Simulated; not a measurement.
# In4Se6, a composed functional: a self-consistent calculation at fixed positions

Program: an electronic-structure code (development build), plane waves with its own PAW datasets. The cell is a known structure type with other elements put in, then strained and with its atoms displaced. It was generated, and needn't be a real material.

## Input

Lengths are in Å, energies in eV and positions fractional. Keys for the starting density, mixing and convergence are left out.

```yaml
crystal:
  lattice:
    - [7.01124, 0.140521, -0.064671]
    - [-3.383926, 5.881658, 0.009019]
    - [-3.522784, 1.889679, 6.458951]
  atoms:
    - { symbol: In, position: [0.35693, 0.648219, 0.060909] }
    - { symbol: In, position: [0.135802, 0.837819, 0.451568] }
    - { symbol: In, position: [0.653469, 0.36718, 0.940315] }
    - { symbol: In, position: [0.86996, 0.153773, 0.576031] }
    - { symbol: Se, position: [0.56677, 0.747682, 0.761169] }
    - { symbol: Se, position: [0.233244, 0.044739, 0.753971] }
    - { symbol: Se, position: [0.931092, 0.432959, 0.760151] }
    - { symbol: Se, position: [0.444931, 0.264274, 0.234685] }
    - { symbol: Se, position: [0.737204, 0.941884, 0.242982] }
    - { symbol: Se, position: [0.042295, 0.549904, 0.242463] }
kpoints:
  mp_grid: { grid: [3, 3, 3], shift: [0.5, 0.0, 0.0] }
magnetization:
  spin_polarized: false
scf:
  occupations: { method: fermi_dirac }
  lower_state_search: "off"
hamiltonian:
  pseudopotentials: { kind: paw }
  xc: { exchange: { b88: 0.13, rpbe: 0.87 }, correlation: pbe }
basis:
  ecutwfc: 420
```

## Result

- Free energy: -55289.5785 eV per cell, -5528.9579 eV per atom (its zero depends on the PAW datasets)
- Energy extrapolated to zero smearing: -55289.5713 eV per cell
- Valence electrons: 148
- k-points at the start of the run: 14
- Spin: not polarised

Electrons near each atom are the smooth valence density's integral over a sphere (radii in Å: In 1.40, Se 1.40). The spheres may overlap, only waves up to 11 Å⁻¹ are summed, and the values aren't ionic charges.

| Atom | Electrons |
|---|---|
| In 1 | 11.35 |
| In 2 | 11.24 |
| In 3 | 11.37 |
| In 4 | 11.36 |
| Se 5 | 15.02 |
| Se 6 | 15.03 |
| Se 7 | 15.04 |
| Se 8 | 14.98 |
| Se 9 | 15.00 |
| Se 10 | 15.00 |

Long-wave Fourier components of the smooth valence density, as its integral over the cell times exp(-iG·r), in electrons:

| h k l | d, Å | Re | Im |
|---|---|---|---|
| 0 0 1 | 6.434 | 5.23 | 1.69 |
| 1 0 0 | 5.824 | 2.21 | 3.43 |
| 0 1 0 | 5.696 | -2.95 | 0.73 |
| 1 -1 -1 | 5.690 | -0.40 | -1.14 |
| 1 0 -1 | 5.230 | -20.9 | -2.06 |
| 0 1 1 | 5.048 | -19.5 | 2.10 |
| 1 -1 0 | 5.028 | -17.0 | -0.18 |
| 1 -1 -2 | 3.765 | -21.6 | -1.29 |
| 0 1 -1 | 3.760 | -22.6 | -3.06 |
| 1 0 1 | 3.760 | -24.5 | 4.48 |
| 1 1 0 | 3.512 | 0.78 | -4.12 |
| 2 -1 -1 | 3.503 | -1.74 | -1.20 |
| 1 -2 -1 | 3.393 | -1.96 | 1.27 |
| 1 0 -2 | 3.298 | 1.23 | -3.78 |

This state isn't known to be the ground state.
